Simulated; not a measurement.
# TbP, r2SCAN: a self-consistent calculation at fixed positions

Program: an electronic-structure code (development build), plane waves with its own PAW datasets. The cell is a known structure type with other elements put in, at an estimated volume. It was generated, and needn't be a real material.

## Input

Lengths are in Å, energies in eV and positions fractional. Keys for the starting density, mixing and convergence are left out.

```yaml
crystal:
  lattice:
    - [0.0, 2.847218, 2.847218]
    - [2.847218, 0.0, 2.847218]
    - [2.847218, 2.847218, 0.0]
  atoms:
    - { symbol: Tb, position: [0.0, 0.0, 0.0] }
    - { symbol: P, position: [0.5, 0.5, 0.5] }
kpoints:
  mp_grid: { grid: [6, 6, 6], shift: [0.0, 0.0, 0.0] }
magnetization:
  spin_polarized: false
scf:
  occupations: { method: fermi_dirac, width: 0.0449 }
  lower_state_search: standard
hamiltonian:
  pseudopotentials: { kind: paw }
  xc: r2scan
basis:
  ecutwfc: 500
```

## Result

- Free energy: -10713.8599 eV per cell, -5356.9300 eV per atom (its zero depends on the PAW datasets)
- Energy extrapolated to zero smearing: -10713.8584 eV per cell
- Valence electrons: 24
- k-points at the start of the run: 112 (the crystal's symmetry wasn't imposed)
- Spin: not polarised

Electrons near each atom are the smooth valence density's integral over a sphere (radii in Å: Tb 1.40, P 1.39). The spheres may overlap, only waves up to 11 Å⁻¹ are summed, and the values aren't ionic charges.

| Atom | Electrons |
|---|---|
| Tb 1 | 16.76 |
| P 2 | 4.64 |

Long-wave Fourier components of the smooth valence density, as its integral over the cell times exp(-iG·r), in electrons:

| h k l | d, Å | Re | Im |
|---|---|---|---|
| 0 0 1 | 3.288 | 10.1 | 0.00 |
| 0 1 0 | 3.288 | 10.1 | 0.00 |
| 1 0 0 | 3.288 | 10.1 | 0.00 |
| 1 1 1 | 3.288 | 10.1 | 0.00 |
| 0 1 1 | 2.847 | 12.7 | 0.00 |
| 1 0 1 | 2.847 | 12.7 | 0.00 |
| 1 1 0 | 2.847 | 12.7 | 0.00 |
| 0 1 -1 | 2.013 | 7.99 | 0.00 |
| 1 0 -1 | 2.013 | 8.00 | 0.00 |
| 1 1 2 | 2.013 | 8.00 | 0.00 |
| 1 2 1 | 2.013 | 7.99 | 0.00 |
| 1 -1 0 | 2.013 | 7.99 | 0.00 |
| 2 1 1 | 2.013 | 8.00 | 0.00 |
| 0 1 2 | 1.717 | 6.16 | 0.00 |

This state isn't known to be the ground state.
